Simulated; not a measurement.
# Sb2Cd2Br2S4, r2SCAN: a self-consistent calculation at fixed positions

Program: an electronic-structure code (development build), plane waves with its own PAW datasets. The cell is strained, with displaced atoms. It was generated, and needn't be a real material.

## Input

Lengths are in Å, energies in eV and positions fractional. Keys for the starting density, mixing and convergence are left out.

```yaml
crystal:
  lattice:
    - [-0.052563, 3.776948, -0.177374]
    - [6.527338, -1.974974, -0.017136]
    - [0.346087, 0.433339, -9.341922]
  atoms:
    - { symbol: Sb, position: [0.280583, 0.561565, 0.311905] }
    - { symbol: Sb, position: [0.681278, 0.397227, 0.67175] }
    - { symbol: Cd, position: [0.060517, 0.04288, 0.975843] }
    - { symbol: Cd, position: [0.069732, 0.055328, 0.497576] }
    - { symbol: Br, position: [0.363191, 0.728529, 0.924282] }
    - { symbol: Br, position: [0.632846, 0.261942, 0.082817] }
    - { symbol: S, position: [0.385881, 0.671277, 0.58765] }
    - { symbol: S, position: [0.740641, 0.284684, 0.44133] }
    - { symbol: S, position: [0.941298, 0.902717, 0.249051] }
    - { symbol: S, position: [0.005064, 0.164987, 0.723056] }
kpoints:
  mp_grid: { grid: [5, 3, 2], shift: [0.0, 0.0, 0.0] }
magnetization:
  spin_polarized: false
scf:
  occupations: { method: fermi_dirac }
  lower_state_search: "off"
hamiltonian:
  pseudopotentials: { kind: paw }
  xc: r2scan
basis:
  ecutwfc: 500
```

## Result

- Free energy: -38745.8269 eV per cell, -3874.5827 eV per atom (its zero depends on the PAW datasets)
- Energy extrapolated to zero smearing: -38745.8255 eV per cell
- Valence electrons: 108
- k-points at the start of the run: 16
- Spin: not polarised

Electrons near each atom are the smooth valence density's integral over a sphere (radii in Å: Sb 1.40, Cd 1.40, Br 1.40, S 1.32). The spheres may overlap, only waves up to 11 Å⁻¹ are summed, and the values aren't ionic charges.

| Atom | Electrons |
|---|---|
| Sb 1 | 12.81 |
| Sb 2 | 13.27 |
| Cd 3 | 18.72 |
| Cd 4 | 18.97 |
| Br 5 | 6.09 |
| Br 6 | 6.18 |
| S 7 | 5.27 |
| S 8 | 5.68 |
| S 9 | 5.20 |
| S 10 | 5.69 |

Long-wave Fourier components of the smooth valence density, as the integral over the cell of the density times exp(-iG·r), in electrons:

| h k l | d, Å | Re | Im |
|---|---|---|---|
| 0 0 1 | 9.304 | -11.5 | 2.56 |
| 0 1 0 | 6.490 | 14.0 | -15.6 |
| 0 1 1 | 5.467 | 19.7 | 6.24 |
| 0 1 -1 | 5.190 | 1.37 | 2.93 |
| 0 0 2 | 4.652 | 19.9 | 1.27 |
| 0 1 2 | 3.884 | 24.2 | -3.26 |
| 0 1 -2 | 3.686 | 41.8 | -13.5 |
| 1 -1 0 | 3.645 | 21.7 | 1.60 |
| 1 0 0 | 3.584 | 19.9 | -10.3 |
| 1 -1 1 | 3.485 | 9.86 | -0.31 |
| 1 0 1 | 3.469 | -9.58 | -1.87 |
| 1 -1 -1 | 3.310 | -9.01 | -2.93 |
| 0 2 0 | 3.245 | 21.0 | -15.2 |
| 1 0 -1 | 3.233 | 10.1 | -0.19 |

This state isn't known to be the ground state.
